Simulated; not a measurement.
# Cu4S2O10, PBE: a self-consistent calculation at fixed positions

Program: an electronic-structure code (development build), plane waves with its own PAW datasets. The cell is a slab in vacuum. It was generated, and needn't be a real material.

## Input

Lengths are in Å, energies in eV and positions fractional. Keys for the starting density, mixing and convergence are left out.

```yaml
crystal:
  lattice:
    - [7.199051, 0.0, 0.0]
    - [0.985999, -5.557574, 0.0]
    - [0.0, 0.0, 22.90774486]
  atoms:
    - { symbol: Cu, position: [0.825641, 0.277144, 0.51129717] }
    - { symbol: Cu, position: [0.98639, 0.513215, 0.41922893] }
    - { symbol: Cu, position: [0.48757, 0.467748, 0.58245686] }
    - { symbol: Cu, position: [0.143699, 0.016575, 0.44467777] }
    - { symbol: S, position: [0.568234, 0.771416, 0.47114198] }
    - { symbol: S, position: [0.066944, 0.773194, 0.5523072] }
    - { symbol: O, position: [0.588439, 0.955248, 0.50249795] }
    - { symbol: O, position: [0.038173, 0.577576, 0.52098088] }
    - { symbol: O, position: [0.230037, 0.73114, 0.58726183] }
    - { symbol: O, position: [0.405641, 0.764275, 0.4486308] }
    - { symbol: O, position: [0.920674, 0.250172, 0.44537927] }
    - { symbol: O, position: [0.72843, 0.252984, 0.59361301] }
    - { symbol: O, position: [0.576487, 0.541049, 0.50511667] }
    - { symbol: O, position: [0.238587, 0.341917, 0.40638699] }
    - { symbol: O, position: [0.029109, 0.026395, 0.53168503] }
    - { symbol: O, position: [0.723241, 0.761566, 0.42675749] }
kpoints:
  mp_grid: { grid: [3, 3, 1], shift: [0.0, 0.0, 0.0] }
magnetization:
  spin_polarized: false
scf:
  occupations: { method: fermi_dirac }
hamiltonian:
  pseudopotentials: { kind: paw }
  xc: pbe
basis:
  ecutwfc: 420
```

## Result

- Free energy: -33956.3560 eV per cell, -2122.2722 eV per atom (its zero depends on the PAW datasets)
- Energy extrapolated to zero smearing: -33956.1348 eV per cell
- Valence electrons: 148
- k-points at the start of the run: 5
- Spin: not polarised

Electrons near each atom are the smooth valence density's integral over a sphere (radii in Å: Cu 1.40, S 1.32, O 0.95). The spheres may overlap, only waves up to 11 Å⁻¹ are summed, and the values aren't ionic charges.

| Atom | Electrons |
|---|---|
| Cu 1 | 19.46 |
| Cu 2 | 18.92 |
| Cu 3 | 18.40 |
| Cu 4 | 18.44 |
| S 5 | 12.16 |
| S 6 | 9.75 |
| O 7 | 6.24 |
| O 8 | 6.03 |
| O 9 | 5.98 |
| O 10 | 6.26 |
| O 11 | 5.81 |
| O 12 | 5.43 |
| O 13 | 5.94 |
| O 14 | 5.36 |
| O 15 | 5.92 |
| O 16 | 5.89 |

Long-wave Fourier components of the smooth valence density, as its integral over the cell times exp(-iG·r), in electrons:

| h k l | d, Å | Re | Im |
|---|---|---|---|
| 0 0 1 | 22.908 | -136 | -5.32 |
| 0 0 2 | 11.454 | 104 | 10.0 |
| 0 0 3 | 7.636 | -61.0 | -13.5 |
| 1 0 0 | 7.088 | 19.8 | 4.96 |
| 1 0 1 | 6.772 | -23.1 | -22.7 |
| 1 0 -1 | 6.772 | -14.6 | 10.6 |
| 1 0 2 | 6.027 | 23.6 | 37.3 |
| 1 0 -2 | 6.027 | 8.48 | -19.3 |
| 0 0 4 | 5.727 | 17.8 | 15.1 |
| 0 1 0 | 5.558 | -20.9 | -6.97 |
| 0 1 1 | 5.401 | 19.1 | 1.92 |
| 0 1 -1 | 5.401 | 14.9 | 11.1 |
| 1 0 3 | 5.195 | -21.1 | -44.7 |
| 1 0 -3 | 5.195 | -2.47 | 18.7 |

This state isn't known to be the ground state.
